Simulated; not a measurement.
# BaAg2SnSe4, r2SCAN: a self-consistent calculation at fixed positions

Program: an electronic-structure code (development build), plane waves with its own PAW datasets. The cell is a crystal's, with a point defect. It was generated, and needn't be a real material.

## Input

Lengths are in Å, energies in eV and positions fractional. Keys for the starting density, mixing and convergence are left out.

```yaml
crystal:
  lattice:
    - [-3.470475, 3.683345, 4.12077]
    - [3.445806, -3.671803, 4.089336]
    - [3.48155, 3.682312, -4.110389]
  atoms:
    - { symbol: Ba, position: [0.005023, 0.990773, 0.988793] }
    - { symbol: Ag, position: [0.507876, 0.507546, 0.006056] }
    - { symbol: Sn, position: [0.68244, 0.217288, 0.512843] }
    - { symbol: Ag, position: [0.293614, 0.811706, 0.501842] }
    - { symbol: Se, position: [0.529001, 0.53574, 0.406548] }
    - { symbol: Se, position: [0.142983, 0.117707, 0.59412] }
    - { symbol: Se, position: [0.484137, 0.915376, 0.01915] }
    - { symbol: Se, position: [0.842095, 0.441514, 0.970943] }
kpoints:
  mp_grid: { grid: [4, 4, 4], shift: [0.0, 0.0, 0.5] }
magnetization:
  spin_polarized: false
scf:
  occupations: { method: fermi_dirac }
  lower_state_search: "off"
hamiltonian:
  pseudopotentials: { kind: paw }
  xc: r2scan
basis:
  ecutwfc: 500
```

## Result

- Free energy: -49128.2246 eV per cell, -6141.0281 eV per atom (its zero depends on the PAW datasets)
- Energy extrapolated to zero smearing: -49128.2192 eV per cell
- Valence electrons: 126
- k-points at the start of the run: 32
- Spin: not polarised

Electrons near each atom are the smooth valence density's integral over a sphere (radii in Å: Ba 1.40, Ag 1.40, Sn 1.40, Se 1.40). The spheres may overlap, only waves up to 11 Å⁻¹ are summed, and the values aren't ionic charges.

| Atom | Electrons |
|---|---|
| Ba 1 | 7.34 |
| Ag 2 | 18.28 |
| Sn 3 | 12.26 |
| Ag 4 | 18.12 |
| Se 5 | 15.15 |
| Se 6 | 15.21 |
| Se 7 | 15.10 |
| Se 8 | 15.28 |

Long-wave Fourier components of the smooth valence density, as the integral over the cell of the density times exp(-iG·r), in electrons:

| h k l | d, Å | Re | Im |
|---|---|---|---|
| 1 0 0 | 5.490 | -30.4 | -3.06 |
| 0 1 -1 | 5.475 | -26.0 | -6.57 |
| 1 0 -1 | 5.310 | -7.43 | 7.04 |
| 0 1 0 | 5.279 | -5.51 | 1.05 |
| 0 0 1 | 5.054 | -0.23 | 1.82 |
| 1 -1 0 | 5.038 | -0.38 | -8.73 |
| 1 1 -1 | 4.105 | -27.0 | 2.75 |
| 1 -1 1 | 3.683 | 4.56 | 0.82 |
| 1 -1 -1 | 3.464 | -2.80 | 3.94 |
| 2 0 -1 | 3.192 | 30.8 | 33.2 |
| 1 1 -2 | 3.190 | 30.0 | -37.0 |
| 1 1 0 | 3.183 | 32.2 | -37.7 |
| 0 2 -1 | 3.173 | 34.7 | 29.1 |
| 0 1 -2 | 3.027 | 3.02 | 26.9 |

This state isn't known to be the ground state.
